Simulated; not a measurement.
# Bi2IO4, a composed functional: a self-consistent calculation at fixed positions

Program: an electronic-structure code (development build), plane waves with its own PAW datasets. The cell is a crystal's, with a point defect. It was generated, and needn't be a real material.

## Input

Lengths are in Å, energies in eV and positions fractional. Keys for the starting density, mixing and convergence are left out.

```yaml
crystal:
  lattice:
    - [3.840805, 0.00539, -0.024385]
    - [0.00539, 3.911238, -0.12678]
    - [-0.060118, -0.312554, 9.048382]
  atoms:
    - { symbol: Bi, position: [0.502705, 0.517977, 0.754138] }
    - { symbol: Bi, position: [0.470536, 0.484924, 0.266017] }
    - { symbol: I, position: [0.000937, 0.987633, 0.49849] }
    - { symbol: O, position: [0.45171, 0.001986, 0.845497] }
    - { symbol: O, position: [0.035271, 0.527385, 0.869836] }
    - { symbol: O, position: [0.524085, 0.021218, 0.145709] }
    - { symbol: O, position: [0.984391, 0.475783, 0.119052] }
kpoints:
  mp_grid: { grid: [5, 5, 2], shift: [0.5, 0.5, 0.5] }
magnetization:
  spin_polarized: false
scf:
  occupations: { method: fermi_dirac, width: 0.0179 }
  lower_state_search: "off"
hamiltonian:
  pseudopotentials: { kind: paw }
  xc: { exchange: { pbe: 0.3, rpw86: 0.7 }, correlation: vwn5 }
basis:
  ecutwfc: 420
```

## Result

- Free energy: -35030.8852 eV per cell, -5004.4122 eV per atom (its zero depends on the PAW datasets)
- Energy extrapolated to zero smearing: -35030.8801 eV per cell
- Valence electrons: 71
- k-points at the start of the run: 25
- Spin: not polarised

Electrons near each atom are the smooth valence density's integral over a sphere (radii in Å: Bi 1.40, I 1.40, O 0.95). The spheres may overlap, only waves up to 11 Å⁻¹ are summed, and the values aren't ionic charges.

| Atom | Electrons |
|---|---|
| Bi 1 | 12.88 |
| Bi 2 | 12.73 |
| I 3 | 15.19 |
| O 4 | 5.57 |
| O 5 | 5.50 |
| O 6 | 5.49 |
| O 7 | 5.38 |

Long-wave Fourier components of the smooth valence density, as its integral over the cell times exp(-iG·r), in electrons:

| h k l | d, Å | Re | Im |
|---|---|---|---|
| 0 0 1 | 9.033 | -1.65 | 0.39 |
| 0 0 2 | 4.516 | -11.1 | 2.78 |
| 0 1 0 | 3.905 | -6.87 | 0.50 |
| 1 0 0 | 3.841 | -6.86 | -3.03 |
| 0 1 -1 | 3.675 | -8.53 | -1.06 |
| 1 0 -1 | 3.551 | -10.6 | -0.38 |
| 1 0 1 | 3.518 | -8.38 | -0.64 |
| 0 1 1 | 3.500 | -14.9 | -1.35 |
| 0 1 -2 | 3.057 | 25.1 | 2.59 |
| 0 0 3 | 3.011 | -22.9 | -2.03 |
| 1 0 -2 | 2.945 | 24.3 | 3.05 |
| 1 0 2 | 2.907 | 31.0 | 0.12 |
| 0 1 2 | 2.861 | 19.9 | -1.09 |
| 1 1 0 | 2.741 | 7.34 | 2.24 |

This state isn't known to be the ground state.
